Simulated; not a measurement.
# Sb2Mo2LaC, LDA: a self-consistent calculation at fixed positions

Program: an electronic-structure code (development build), plane waves with its own PAW datasets. The cell is a known structure type with other elements put in, at an estimated volume. It was generated, and needn't be a real material.

## Input

Lengths are in Å, energies in eV and positions fractional. Keys for the starting density, mixing and convergence are left out.

```yaml
crystal:
  lattice:
    - [4.60090216, 0.0, 0.0]
    - [0.0, 4.60090216, 0.0]
    - [0.0, 0.0, 5.90608686]
  atoms:
    - { symbol: Sb, position: [0.5, 0.5, 0.2788] }
    - { symbol: Sb, position: [0.5, 0.5, 0.7212] }
    - { symbol: Mo, position: [0.0, 0.5, 0.0], spin: 2, spin_axis: [0.80204, -0.58386, 0.12583] }
    - { symbol: Mo, position: [0.5, 0.0, 0.0], spin: 2, spin_axis: [0.58156, 0.72904, 0.36096] }
    - { symbol: La, position: [0.0, 0.0, 0.5] }
    - { symbol: C, position: [0.0, 0.0, 0.0] }
kpoints:
  mp_grid: { grid: [4, 4, 3], shift: [0.5, 0.5, 0.0] }
magnetization:
  noncollinear: true
  spin_orbit: false
scf:
  occupations: { method: fermi_dirac, width: 0.0199 }
hamiltonian:
  pseudopotentials: { kind: paw }
  xc: lda
basis:
  ecutwfc: 420
```

## Result

- Free energy: -28676.4910 eV per cell, -4779.4152 eV per atom (its zero depends on the PAW datasets)
- Energy extrapolated to zero smearing: -28676.4874 eV per cell
- Valence electrons: 73
- k-points at the start of the run: 6
- Spin: spinor wavefunctions
- Total spin moment of the cell: about (0.8, 0.1, 0.3) μB

Electrons near each atom are the smooth valence density's integral over a sphere (radii in Å: Sb 1.40, Mo 1.40, La 1.40, C 1.06). The spheres may overlap, only waves up to 11 Å⁻¹ are summed, and the values aren't ionic charges. The spin moments are the program's own, under a smooth weight round each atom that overlaps its neighbours', so an atom can show some of a neighbour's spin and they needn't add up to the total.

| Atom | Electrons | Spin moment (x, y, z), μB |
|---|---|---|
| Sb 1 | 13.38 | 0.02, 0.00, 0.01 |
| Sb 2 | 13.38 | 0.02, 0.00, 0.01 |
| Mo 3 | 12.58 | 0.22, 0.02, 0.08 |
| Mo 4 | 12.58 | 0.22, 0.02, 0.08 |
| La 5 | 8.15 | 0.02, 0.00, 0.01 |
| C 6 | 3.56 | 0.07, 0.01, 0.03 |

Long-wave Fourier components of the smooth valence density, as its integral over the cell times exp(-iG·r), in electrons:

| h k l | d, Å | Re | Im |
|---|---|---|---|
| 0 0 1 | 5.906 | 14.5 | 0.00 |
| 0 1 0 | 4.601 | -13.2 | 0.00 |
| 1 0 0 | 4.601 | -13.2 | 0.00 |
| 0 1 1 | 3.630 | 1.18 | 0.00 |
| 0 1 -1 | 3.630 | 1.18 | 0.00 |
| 1 0 1 | 3.630 | 1.18 | 0.00 |
| 1 0 -1 | 3.630 | 1.18 | 0.00 |
| 1 1 0 | 3.253 | 9.28 | 0.00 |
| 1 -1 0 | 3.253 | 9.28 | 0.00 |
| 0 0 2 | 2.953 | 4.67 | 0.00 |
| 1 1 1 | 2.850 | -19.0 | 0.00 |
| 1 1 -1 | 2.850 | -19.0 | 0.00 |
| 1 -1 1 | 2.850 | -19.0 | 0.00 |
| 1 -1 -1 | 2.850 | -19.0 | 0.00 |

This state isn't known to be the ground state.
